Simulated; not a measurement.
# Sm2S2, PBE: a self-consistent calculation at fixed positions

Program: an electronic-structure code (development build), plane waves with its own PAW datasets. The cell is a known structure type with other elements put in, at an estimated volume. It was generated, and needn't be a real material.

## Input

Lengths are in Å, energies in eV and positions fractional. Keys for the starting density, mixing and convergence are left out.

```yaml
crystal:
  lattice:
    - [2.98642632, 2.98642632, 0.0]
    - [-2.98642632, 2.98642632, 0.0]
    - [0.0, 0.0, 5.97285265]
  atoms:
    - { symbol: Sm, position: [0.0, 0.0, 0.0], spin: 6.0 }
    - { symbol: Sm, position: [0.5, 0.5, 0.5], spin: 6.0 }
    - { symbol: S, position: [0.0, 0.0, 0.5] }
    - { symbol: S, position: [0.5, 0.5, 0.0] }
kpoints:
  mp_grid: { grid: [4, 4, 3], shift: [0.0, 0.0, 0.0] }
magnetization:
  spin_polarized: true
scf:
  occupations: { method: gaussian, width: 0.0792 }
hamiltonian:
  pseudopotentials: { kind: paw }
  xc: pbe
basis:
  ecutwfc: 420
```

## Result

- Free energy: -18301.7439 eV per cell, -4575.4360 eV per atom (its zero depends on the PAW datasets)
- Energy extrapolated to zero smearing: -18301.7159 eV per cell
- Valence electrons: 44
- k-points at the start of the run: 12
- Spin: collinear
- Total spin moment of the cell: about 11.9 μB

Electrons near each atom are the smooth valence density's integral over a sphere (radii in Å: Sm 1.40, S 1.32). The spheres may overlap, only waves up to 11 Å⁻¹ are summed, and the values aren't ionic charges. The spin moments are the program's own, from other spheres that don't overlap.

| Atom | Electrons | Spin moment, μB |
|---|---|---|
| Sm 1 | 13.72 | 5.69 |
| Sm 2 | 13.72 | 5.69 |
| S 3 | 5.36 | -0.06 |
| S 4 | 5.36 | -0.06 |

Long-wave Fourier components of the smooth valence density, as its integral over the cell times exp(-iG·r), in electrons:

| h k l | d, Å | Re | Im |
|---|---|---|---|
| 0 1 1 | 3.448 | 13.1 | 0.00 |
| 0 1 -1 | 3.448 | 13.1 | 0.00 |
| 1 0 1 | 3.448 | 13.1 | 0.00 |
| 1 0 -1 | 3.448 | 13.1 | 0.00 |
| 0 0 2 | 2.986 | 22.8 | 0.00 |
| 1 1 0 | 2.986 | 22.8 | 0.00 |
| 1 -1 0 | 2.986 | 22.8 | 0.00 |
| 1 1 2 | 2.112 | 13.4 | 0.00 |
| 1 1 -2 | 2.112 | 13.4 | 0.00 |
| 1 -1 2 | 2.112 | 13.4 | 0.00 |
| 1 -1 -2 | 2.112 | 13.4 | 0.00 |
| 0 2 0 | 2.112 | 13.4 | 0.00 |
| 2 0 0 | 2.112 | 13.4 | 0.00 |
| 0 1 3 | 1.801 | 7.83 | 0.00 |

This state isn't known to be the ground state. An open f shell has many self-consistent states, and a run often ends in a higher one.
